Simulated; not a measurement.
# Cu2Yb2Ge2, a composed functional: a self-consistent calculation at fixed positions

Program: an electronic-structure code (development build), plane waves with its own PAW datasets. The cell is strained, with displaced atoms. It was generated, and needn't be a real material.

## Input

Lengths are in Å, energies in eV and positions fractional. Keys for the starting density, mixing and convergence are left out.

```yaml
crystal:
  lattice:
    - [2.092453, 3.623954, 0.000143]
    - [-2.092454, 3.623955, -0.000936]
    - [0.001803, -0.000765, 6.988495]
  atoms:
    - { symbol: Cu, position: [0.349959, 0.30195, 0.70825] }
    - { symbol: Cu, position: [0.654429, 0.669705, 0.216033] }
    - { symbol: Yb, position: [0.994601, 0.001278, 0.001099] }
    - { symbol: Yb, position: [0.973548, 0.030853, 0.489624] }
    - { symbol: Ge, position: [0.320378, 0.32152, 0.265067] }
    - { symbol: Ge, position: [0.669246, 0.664269, 0.774561] }
kpoints:
  mp_grid: { grid: [5, 5, 3], shift: [0.0, 0.0, 0.0] }
magnetization:
  spin_polarized: false
scf:
  occupations: { method: cold, width: 0.1523 }
  lower_state_search: standard
hamiltonian:
  pseudopotentials: { kind: paw }
  xc: { exchange: r2scan, correlation: pbe }
basis:
  ecutwfc: 500
```

## Result

- Free energy: -49476.2243 eV per cell, -8246.0374 eV per atom (its zero depends on the PAW datasets)
- Energy extrapolated to zero smearing: -49476.3144 eV per cell
- Valence electrons: 114
- k-points at the start of the run: 38
- Spin: not polarised

Electrons near each atom are the smooth valence density's integral over a sphere (radii in Å: Cu 1.40, Yb 1.40, Ge 1.40). The spheres may overlap, only waves up to 11 Å⁻¹ are summed, and the values aren't ionic charges.

| Atom | Electrons |
|---|---|
| Cu 1 | 18.78 |
| Cu 2 | 18.83 |
| Yb 3 | 22.10 |
| Yb 4 | 22.13 |
| Ge 5 | 13.32 |
| Ge 6 | 13.25 |

Long-wave Fourier components of the smooth valence density, as the integral over the cell of the density times exp(-iG·r), in electrons:

| h k l | d, Å | Re | Im |
|---|---|---|---|
| 0 0 1 | 6.989 | -0.04 | -1.89 |
| 0 1 0 | 3.624 | 13.1 | -5.27 |
| 1 0 0 | 3.624 | 8.05 | 3.56 |
| 1 1 0 | 3.624 | 7.96 | -2.20 |
| 0 0 2 | 3.494 | -12.5 | -6.93 |
| 0 1 -1 | 3.218 | -9.08 | 11.4 |
| 1 0 1 | 3.218 | 6.61 | 3.81 |
| 1 1 -1 | 3.217 | 9.22 | -5.54 |
| 1 1 1 | 3.217 | -7.83 | -8.95 |
| 1 0 -1 | 3.217 | -5.79 | 7.81 |
| 0 1 1 | 3.216 | 8.43 | 12.4 |
| 0 1 -2 | 2.516 | 48.2 | -6.38 |
| 1 0 2 | 2.516 | 48.2 | 9.39 |
| 1 1 -2 | 2.516 | 49.1 | -3.72 |

This state isn't known to be the ground state.
